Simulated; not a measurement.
# ClAg, PBEsol: a self-consistent calculation at fixed positions

Program: an electronic-structure code (development build), plane waves with its own PAW datasets. The cell is a known structure type with other elements put in, at an estimated volume. It was generated, and needn't be a real material.

## Input

Lengths are in Å, energies in eV and positions fractional. Keys for the starting density, mixing and convergence are left out.

```yaml
crystal:
  lattice:
    - [0.0, 2.757474, 2.757474]
    - [2.757474, 0.0, 2.757474]
    - [2.757474, 2.757474, 0.0]
  atoms:
    - { symbol: Cl, position: [0.5, 0.5, 0.5] }
    - { symbol: Ag, position: [0.0, 0.0, 0.0] }
kpoints:
  mp_grid: { grid: [6, 6, 6], shift: [0.0, 0.0, 0.0] }
magnetization:
  spin_polarized: false
scf:
  occupations: { method: fermi_dirac }
  lower_state_search: "off"
hamiltonian:
  pseudopotentials: { kind: paw }
  xc: pbesol
basis:
  ecutwfc: 420
```

## Result

- Free energy: -8583.7953 eV per cell, -4291.8976 eV per atom (its zero depends on the PAW datasets)
- Energy extrapolated to zero smearing: -8583.7948 eV per cell
- Valence electrons: 26
- k-points at the start of the run: 16
- Spin: not polarised

Electrons near each atom are the smooth valence density's integral over a sphere (radii in Å: Cl 1.28, Ag 1.40). The spheres may overlap, only waves up to 11 Å⁻¹ are summed, and the values aren't ionic charges.

| Atom | Electrons |
|---|---|
| Cl 1 | 6.18 |
| Ag 2 | 17.87 |

Long-wave Fourier components of the smooth valence density, as its integral over the cell times exp(-iG·r), in electrons:

| h k l | d, Å | Re | Im |
|---|---|---|---|
| 1 1 1 | 3.184 | 9.41 | 0.00 |
| 0 1 0 | 3.184 | 9.41 | 0.00 |
| 1 0 0 | 3.184 | 9.41 | 0.00 |
| 0 0 1 | 3.184 | 9.41 | 0.00 |
| 0 1 1 | 2.757 | 14.9 | 0.00 |
| 1 0 1 | 2.757 | 14.9 | 0.00 |
| 1 1 0 | 2.757 | 14.9 | 0.00 |
| 1 -1 0 | 1.950 | 9.40 | 0.00 |
| 1 2 1 | 1.950 | 9.40 | 0.00 |
| 2 1 1 | 1.950 | 9.40 | 0.00 |
| 0 1 -1 | 1.950 | 9.40 | 0.00 |
| 1 0 -1 | 1.950 | 9.40 | 0.00 |
| 1 1 2 | 1.950 | 9.40 | 0.00 |
| 0 2 1 | 1.663 | 5.73 | 0.00 |

This state isn't known to be the ground state.
